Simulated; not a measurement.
# KO8AuS2, PBE: a self-consistent calculation at fixed positions

Program: an electronic-structure code (development build), plane waves with its own PAW datasets. The cell is a known structure type with other elements put in, at an estimated volume, with no exact symmetry. It was generated, and needn't be a real material.

## Input

Lengths are in Å, energies in eV and positions fractional. Keys for the starting density, mixing and convergence are left out.

```yaml
crystal:
  lattice:
    - [0.03460525, 5.1022632, 0.0792131]
    - [5.04562274, -2.51542176, -0.11081243]
    - [3.17852664, -0.07851334, -6.42046176]
  atoms:
    - { symbol: K, position: [0.513026, 0.992457, 0.500891] }
    - { symbol: O, position: [0.675226, 0.359511, 0.073688] }
    - { symbol: O, position: [0.327796, 0.641742, 0.924398] }
    - { symbol: Au, position: [0.002381, 0.994628, 0.01308] }
    - { symbol: O, position: [0.368323, 0.237803, 0.785059] }
    - { symbol: O, position: [0.133608, 0.758352, 0.202862] }
    - { symbol: O, position: [0.625412, 0.757799, 0.213254] }
    - { symbol: O, position: [0.851342, 0.230757, 0.799102] }
    - { symbol: S, position: [0.702371, 0.427358, 0.835138] }
    - { symbol: S, position: [0.299398, 0.60351, 0.159309] }
    - { symbol: O, position: [0.865919, 0.718539, 0.672063] }
    - { symbol: O, position: [0.169221, 0.291589, 0.33624] }
kpoints:
  mp_grid: { grid: [4, 4, 3], shift: [0.5, 0.0, 0.0] }
magnetization:
  spin_polarized: false
scf:
  occupations: { method: fermi_dirac }
hamiltonian:
  pseudopotentials: { kind: paw }
  xc: pbe
basis:
  ecutwfc: 420
```

## Result

- Free energy: -21022.8040 eV per cell, -1751.9003 eV per atom (its zero depends on the PAW datasets)
- Energy extrapolated to zero smearing: -21022.8039 eV per cell
- Valence electrons: 88
- k-points at the start of the run: 24
- Spin: not polarised

Electrons near each atom are the smooth valence density's integral over a sphere (radii in Å: K 1.40, O 0.95, Au 1.40, S 1.32). The spheres may overlap, only waves up to 11 Å⁻¹ are summed, and the values aren't ionic charges.

| Atom | Electrons |
|---|---|
| K 1 | 7.81 |
| O 2 | 5.73 |
| O 3 | 5.70 |
| Au 4 | 18.50 |
| O 5 | 5.70 |
| O 6 | 5.96 |
| O 7 | 5.80 |
| O 8 | 5.74 |
| S 9 | 8.42 |
| S 10 | 8.39 |
| O 11 | 5.96 |
| O 12 | 5.82 |

Long-wave Fourier components of the smooth valence density, as its integral over the cell times exp(-iG·r), in electrons:

| h k l | d, Å | Re | Im |
|---|---|---|---|
| 0 0 1 | 6.373 | 24.3 | -1.02 |
| 0 1 1 | 4.874 | 11.6 | -0.06 |
| 0 1 0 | 4.505 | 7.62 | 1.45 |
| 1 0 0 | 4.489 | 6.57 | -0.13 |
| 1 -1 0 | 4.389 | 8.75 | -0.53 |
| 1 -1 -1 | 4.128 | 3.41 | -0.13 |
| 1 0 1 | 4.073 | 3.56 | -0.65 |
| 0 1 2 | 3.447 | 30.7 | -2.37 |
| 1 0 -1 | 3.367 | 18.5 | 0.48 |
| 1 -1 1 | 3.255 | 16.8 | -2.35 |
| 0 0 2 | 3.186 | 0.04 | -1.78 |
| 0 1 -1 | 3.076 | -7.63 | 1.13 |
| 1 -1 -2 | 2.952 | 10.7 | 1.84 |
| 1 0 2 | 2.885 | 10.2 | -2.24 |

This state isn't known to be the ground state.
